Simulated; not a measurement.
# YP, r2SCAN: a self-consistent calculation at fixed positions

Program: an electronic-structure code (development build), plane waves with its own PAW datasets. The cell is a known structure type with other elements put in, at an estimated volume. It was generated, and needn't be a real material.

## Input

Lengths are in Å, energies in eV and positions fractional. Keys for the starting density, mixing and convergence are left out.

```yaml
crystal:
  lattice:
    - [0.0, 2.807998, 2.807998]
    - [2.807998, 0.0, 2.807998]
    - [2.807998, 2.807998, 0.0]
  atoms:
    - { symbol: "Y", position: [0.5, 0.5, 0.5] }
    - { symbol: P, position: [0.0, 0.0, 0.0] }
kpoints:
  mp_grid: { grid: [6, 6, 6], shift: [0.0, 0.0, 0.0] }
magnetization:
  spin_polarized: false
scf:
  occupations: { method: fermi_dirac, width: 0.0962 }
  lower_state_search: "off"
hamiltonian:
  pseudopotentials: { kind: paw }
  xc: r2scan
basis:
  ecutwfc: 500
```

## Result

- Free energy: -4622.6380 eV per cell, -2311.3190 eV per atom (its zero depends on the PAW datasets)
- Energy extrapolated to zero smearing: -4622.6353 eV per cell
- Valence electrons: 16
- k-points at the start of the run: 16
- Spin: not polarised

Electrons near each atom are the smooth valence density's integral over a sphere (radii in Å: Y 1.40, P 1.39). The spheres may overlap, only waves up to 11 Å⁻¹ are summed, and the values aren't ionic charges.

| Atom | Electrons |
|---|---|
| Y 1 | 8.88 |
| P 2 | 4.71 |

Long-wave Fourier components of the smooth valence density, as the integral over the cell of the density times exp(-iG·r), in electrons:

| h k l | d, Å | Re | Im |
|---|---|---|---|
| 0 0 1 | 3.242 | -3.49 | 0.00 |
| 0 1 0 | 3.242 | -3.49 | 0.00 |
| 1 0 0 | 3.242 | -3.49 | 0.00 |
| 1 1 1 | 3.242 | -3.49 | 0.00 |
| 0 1 1 | 2.808 | 6.42 | 0.00 |
| 1 0 1 | 2.808 | 6.42 | 0.00 |
| 1 1 0 | 2.808 | 6.42 | 0.00 |
| 0 1 -1 | 1.986 | 3.05 | 0.00 |
| 1 0 -1 | 1.986 | 3.05 | 0.00 |
| 1 1 2 | 1.986 | 3.05 | 0.00 |
| 1 -1 0 | 1.986 | 3.05 | 0.00 |
| 1 2 1 | 1.986 | 3.05 | 0.00 |
| 2 1 1 | 1.986 | 3.05 | 0.00 |
| 0 1 2 | 1.693 | -2.04 | 0.00 |

This state isn't known to be the ground state.
